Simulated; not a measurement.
# F2P4Se4, PBE: a self-consistent calculation at fixed positions

Program: an electronic-structure code (development build), plane waves with its own PAW datasets. The cell is a known structure type with other elements put in, at an estimated volume. It was generated, and needn't be a real material.

## Input

Lengths are in Å, energies in eV and positions fractional. Keys for the starting density, mixing and convergence are left out.

```yaml
crystal:
  lattice:
    - [0.0, 6.823638, 0.0]
    - [6.823638, 0.0, 0.0]
    - [3.411819, 3.411819, -5.037143]
  atoms:
    - { symbol: F, position: [0.021, 0.021, 0.958] }
    - { symbol: F, position: [0.771, 0.271, 0.458] }
    - { symbol: P, position: [0.61, 0.41, 0.18] }
    - { symbol: P, position: [0.16, 0.46, 0.68] }
    - { symbol: P, position: [0.21, 0.41, 0.18] }
    - { symbol: P, position: [0.16, 0.86, 0.68] }
    - { symbol: Se, position: [0.95, 0.67, 0.66] }
    - { symbol: Se, position: [0.42, 0.64, 0.16] }
    - { symbol: Se, position: [0.39, 0.67, 0.66] }
    - { symbol: Se, position: [0.42, 0.2, 0.16] }
kpoints:
  mp_grid: { grid: [3, 3, 4], shift: [0.5, 0.5, 0.5] }
magnetization:
  spin_polarized: false
scf:
  occupations: { method: gaussian, width: 0.1473 }
  lower_state_search: "off"
hamiltonian:
  pseudopotentials: { kind: paw }
  xc: pbe
basis:
  ecutwfc: 420
```

## Result

- Free energy: -26504.5227 eV per cell, -2650.4523 eV per atom (its zero depends on the PAW datasets)
- Energy extrapolated to zero smearing: -26504.5122 eV per cell
- Valence electrons: 98
- k-points at the start of the run: 12
- Spin: not polarised

Electrons near each atom are the smooth valence density's integral over a sphere (radii in Å: F 0.96, P 1.39, Se 1.40). The spheres may overlap, only waves up to 11 Å⁻¹ are summed, and the values aren't ionic charges.

| Atom | Electrons |
|---|---|
| F 1 | 6.57 |
| F 2 | 6.57 |
| P 3 | 5.15 |
| P 4 | 5.15 |
| P 5 | 5.15 |
| P 6 | 5.15 |
| Se 7 | 15.61 |
| Se 8 | 15.62 |
| Se 9 | 15.62 |
| Se 10 | 15.61 |

Long-wave Fourier components of the smooth valence density, as its integral over the cell times exp(-iG·r), in electrons:

| h k l | d, Å | Re | Im |
|---|---|---|---|
| 0 1 0 | 5.650 | -19.7 | 12.5 |
| 1 0 0 | 5.650 | -12.5 | -19.7 |
| 0 1 1 | 5.650 | -19.7 | -12.5 |
| 1 0 1 | 5.650 | -12.5 | 19.7 |
| 1 1 0 | 3.484 | 17.6 | 7.05 |
| 1 -1 1 | 3.484 | 17.6 | -7.04 |
| 1 -1 -1 | 3.484 | 17.6 | 7.04 |
| 1 1 2 | 3.484 | 17.6 | -7.04 |
| 0 2 1 | 3.412 | 14.7 | 0.00 |
| 2 0 1 | 3.412 | 14.7 | 0.00 |
| 0 1 2 | 3.013 | 30.1 | 5.87 |
| 0 1 -1 | 3.013 | 30.1 | -5.87 |
| 1 0 2 | 3.013 | -5.87 | 30.1 |
| 1 0 -1 | 3.013 | -5.87 | -30.1 |

This state isn't known to be the ground state.
